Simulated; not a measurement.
# Ir6Hf2B8, r2SCAN: a self-consistent calculation at fixed positions

Program: an electronic-structure code (development build), plane waves with its own PAW datasets. The cell matches entry 2105436 of the Crystallography Open Database, at 0.996 times its volume per atom.

## Input

Lengths are in Å, energies in eV and positions fractional. Keys for the starting density, mixing and convergence are left out.

```yaml
crystal:
  lattice:
    - [7.53766356, 0.0, 0.0]
    - [-3.76883178, 6.52780838, 0.0]
    - [0.0, 0.0, 3.4822248]
  atoms:
    - { symbol: Ir, position: [0.0734, 0.3285, 0.25] }
    - { symbol: Ir, position: [0.7449, 0.0734, 0.75] }
    - { symbol: Ir, position: [0.6715, 0.7449, 0.25] }
    - { symbol: Ir, position: [0.9266, 0.6715, 0.75] }
    - { symbol: Ir, position: [0.2551, 0.9266, 0.25] }
    - { symbol: Ir, position: [0.3285, 0.2551, 0.75] }
    - { symbol: Hf, position: [0.3333, 0.6667, 0.75] }
    - { symbol: Hf, position: [0.6666, 0.3333, 0.25] }
    - { symbol: B, position: [0.0, 0.0, 0.0] }
    - { symbol: B, position: [0.0, 0.0, 0.5] }
    - { symbol: B, position: [0.395, 0.439, 0.25] }
    - { symbol: B, position: [0.956, 0.395, 0.75] }
    - { symbol: B, position: [0.561, 0.956, 0.25] }
    - { symbol: B, position: [0.605, 0.561, 0.75] }
    - { symbol: B, position: [0.044, 0.605, 0.25] }
    - { symbol: B, position: [0.439, 0.044, 0.75] }
kpoints:
  mp_grid: { grid: [3, 3, 5], shift: [0.0, 0.0, 0.5] }
magnetization:
  spin_polarized: false
scf:
  occupations: { method: methfessel_paxton, width: 0.1319 }
  lower_state_search: "off"
hamiltonian:
  pseudopotentials: { kind: paw }
  xc: r2scan
basis:
  ecutwfc: 500
```

## Result

- Free energy: -104419.5673 eV per cell, -6526.2230 eV per atom (its zero depends on the PAW datasets)
- Energy extrapolated to zero smearing: -104419.5689 eV per cell
- Valence electrons: 178
- k-points at the start of the run: 15
- Spin: not polarised

Electrons near each atom are the smooth valence density's integral over a sphere (radii in Å: Ir 1.40, Hf 1.40, B 1.15). The spheres may overlap, only waves up to 11 Å⁻¹ are summed, and the values aren't ionic charges.

| Atom | Electrons |
|---|---|
| Ir 1 | 16.56 |
| Ir 2 | 16.56 |
| Ir 3 | 16.56 |
| Ir 4 | 16.56 |
| Ir 5 | 16.56 |
| Ir 6 | 16.56 |
| Hf 7 | 24.15 |
| Hf 8 | 24.15 |
| B 9 | 3.16 |
| B 10 | 3.16 |
| B 11 | 3.30 |
| B 12 | 3.30 |
| B 13 | 3.30 |
| B 14 | 3.30 |
| B 15 | 3.30 |
| B 16 | 3.30 |

Long-wave Fourier components of the smooth valence density, as the integral over the cell of the density times exp(-iG·r), in electrons:

| h k l | d, Å | Re | Im |
|---|---|---|---|
| 0 1 0 | 6.528 | -10.6 | 0.00 |
| 1 0 0 | 6.528 | -10.6 | -0.01 |
| 1 -1 0 | 6.528 | -10.6 | -0.01 |
| 1 1 0 | 3.769 | 8.91 | 0.01 |
| 1 -2 0 | 3.769 | 8.91 | 0.01 |
| 2 -1 0 | 3.769 | 8.91 | 0.03 |
| 0 2 0 | 3.264 | -30.0 | 0.00 |
| 2 0 0 | 3.264 | -29.9 | -0.01 |
| 2 -2 0 | 3.264 | -29.9 | -0.01 |
| 0 1 1 | 3.072 | -17.5 | 0.00 |
| 0 1 -1 | 3.072 | 17.5 | 0.00 |
| 1 0 1 | 3.072 | 17.5 | 0.01 |
| 1 0 -1 | 3.072 | -17.5 | -0.01 |
| 1 -1 1 | 3.072 | -17.5 | -0.01 |

This state isn't known to be the ground state.
